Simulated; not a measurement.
# Li8Pb3, r2SCAN: a self-consistent calculation at fixed positions

Program: an electronic-structure code (development build), plane waves with its own PAW datasets. The cell is strained, with displaced atoms. It was generated, and needn't be a real material.

## Input

Lengths are in Å, energies in eV and positions fractional. Keys for the starting density, mixing and convergence are left out.

```yaml
crystal:
  lattice:
    - [-0.044728, 4.936715, 0.013923]
    - [4.005881, -2.507096, 0.038395]
    - [2.537643, -0.057087, -10.321704]
  atoms:
    - { symbol: Li, position: [0.127616, 0.329963, 0.469812] }
    - { symbol: Li, position: [0.777107, 0.661874, 0.532105] }
    - { symbol: Li, position: [0.082444, 0.218763, 0.733995] }
    - { symbol: Li, position: [0.882529, 0.800052, 0.2854] }
    - { symbol: Pb, position: [0.433457, 0.892286, 0.634398] }
    - { symbol: Pb, position: [0.557579, 0.103776, 0.368885] }
    - { symbol: Pb, position: [0.059598, 0.974717, 0.005119] }
    - { symbol: Li, position: [0.235474, 0.539775, 0.175945] }
    - { symbol: Li, position: [0.705362, 0.456953, 0.801112] }
    - { symbol: Li, position: [0.392786, 0.792893, 0.907301] }
    - { symbol: Li, position: [0.625304, 0.297805, 0.092217] }
kpoints:
  mp_grid: { grid: [4, 5, 2], shift: [0.5, 0.5, 0.0] }
magnetization:
  spin_polarized: false
scf:
  occupations: { method: fermi_dirac, width: 0.0147 }
  lower_state_search: "off"
hamiltonian:
  pseudopotentials: { kind: paw }
  xc: r2scan
basis:
  ecutwfc: 500
```

## Result

- Free energy: -37406.9356 eV per cell, -3400.6305 eV per atom (its zero depends on the PAW datasets)
- Energy extrapolated to zero smearing: -37406.9344 eV per cell
- Valence electrons: 66
- k-points at the start of the run: 20
- Spin: not polarised

Electrons near each atom are the smooth valence density's integral over a sphere (radii in Å: Li 1.40, Pb 1.40). The spheres may overlap, only waves up to 11 Å⁻¹ are summed, and the values aren't ionic charges.

| Atom | Electrons |
|---|---|
| Li 1 | 2.67 |
| Li 2 | 2.68 |
| Li 3 | 2.72 |
| Li 4 | 2.71 |
| Pb 5 | 12.22 |
| Pb 6 | 12.22 |
| Pb 7 | 12.19 |
| Li 8 | 2.52 |
| Li 9 | 2.52 |
| Li 10 | 2.74 |
| Li 11 | 2.75 |

Long-wave Fourier components of the smooth valence density, as its integral over the cell times exp(-iG·r), in electrons:

| h k l | d, Å | Re | Im |
|---|---|---|---|
| 0 0 1 | 10.350 | -4.05 | 0.01 |
| 0 0 2 | 5.175 | 7.45 | -0.64 |
| 1 -1 0 | 4.197 | -8.41 | -4.97 |
| 1 0 0 | 4.133 | -7.26 | -3.05 |
| 1 -1 -1 | 4.075 | 19.7 | -5.20 |
| 1 0 1 | 4.002 | 20.7 | -5.20 |
| 0 1 1 | 3.938 | -6.82 | 1.36 |
| 0 1 0 | 3.879 | 19.0 | 1.55 |
| 1 -1 1 | 3.726 | 10.8 | -5.67 |
| 1 0 -1 | 3.693 | 10.3 | -3.00 |
| 0 1 2 | 3.511 | 15.2 | 2.71 |
| 1 -1 -2 | 3.486 | 3.66 | -3.87 |
| 0 0 3 | 3.450 | 16.8 | -2.33 |
| 1 0 2 | 3.429 | 0.80 | -3.63 |

This state isn't known to be the ground state.
